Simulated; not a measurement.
# Tb3Pd3Sb3, PBE: a self-consistent calculation at fixed positions

Program: an electronic-structure code (development build), plane waves with its own PAW datasets. The cell is a known structure type with other elements put in, then strained and with its atoms displaced. It was generated, and needn't be a real material.

## Input

Lengths are in Å, energies in eV and positions fractional. Keys for the starting density, mixing and convergence are left out.

```yaml
crystal:
  lattice:
    - [7.754246, 0.148204, -0.048277]
    - [-3.748774, 6.597005, 0.082742]
    - [-0.024693, 0.034613, 3.961475]
  atoms:
    - { symbol: Tb, position: [0.58033, 0.998812, 0.5038] }
    - { symbol: Tb, position: [0.429655, 0.425517, 0.482818] }
    - { symbol: Tb, position: [0.00199, 0.589421, 0.502964] }
    - { symbol: Pd, position: [0.005456, 0.009882, 0.481829] }
    - { symbol: Sb, position: [0.244768, 0.989066, 0.026714] }
    - { symbol: Sb, position: [0.767223, 0.767902, 0.016147] }
    - { symbol: Sb, position: [0.995916, 0.248735, 0.002807] }
    - { symbol: Pd, position: [0.335147, 0.66647, 0.002326] }
    - { symbol: Pd, position: [0.67502, 0.344175, 0.010801] }
kpoints:
  mp_grid: { grid: [3, 3, 5], shift: [0.5, 0.0, 0.0] }
magnetization:
  spin_polarized: false
scf:
  occupations: { method: fermi_dirac }
  lower_state_search: "off"
hamiltonian:
  pseudopotentials: { kind: paw }
  xc: pbe
basis:
  ecutwfc: 420
```

## Result

- Free energy: -70195.9337 eV per cell, -7799.5482 eV per atom (its zero depends on the PAW datasets)
- Energy extrapolated to zero smearing: -70194.6442 eV per cell
- Valence electrons: 156
- k-points at the start of the run: 23
- Spin: not polarised

Electrons near each atom are the smooth valence density's integral over a sphere (radii in Å: Tb 1.40, Pd 1.40, Sb 1.40). The spheres may overlap, only waves up to 11 Å⁻¹ are summed, and the values aren't ionic charges.

| Atom | Electrons |
|---|---|
| Tb 1 | 16.86 |
| Tb 2 | 16.86 |
| Tb 3 | 16.88 |
| Pd 4 | 17.51 |
| Sb 5 | 13.19 |
| Sb 6 | 13.19 |
| Sb 7 | 13.19 |
| Pd 8 | 17.31 |
| Pd 9 | 17.30 |

Long-wave Fourier components of the smooth valence density, as its integral over the cell times exp(-iG·r), in electrons:

| h k l | d, Å | Re | Im |
|---|---|---|---|
| 1 0 0 | 6.815 | 2.55 | 0.94 |
| 0 1 0 | 6.667 | 1.32 | 1.90 |
| 1 -1 0 | 6.591 | 0.67 | -0.49 |
| 0 0 1 | 3.961 | 4.53 | -6.75 |
| 1 1 0 | 3.921 | 17.1 | 2.84 |
| 2 -1 0 | 3.875 | 14.1 | -3.93 |
| 1 -2 0 | 3.793 | 12.6 | 6.53 |
| 0 1 1 | 3.432 | -6.58 | -0.65 |
| 1 0 -1 | 3.428 | -3.23 | 0.58 |
| 1 -1 -1 | 3.425 | -4.58 | 4.30 |
| 1 0 1 | 3.421 | -4.86 | 0.43 |
| 2 0 0 | 3.408 | 17.1 | 0.71 |
| 0 1 -1 | 3.379 | -5.61 | 1.92 |
| 1 -1 1 | 3.365 | -8.69 | -3.12 |

This state isn't known to be the ground state.
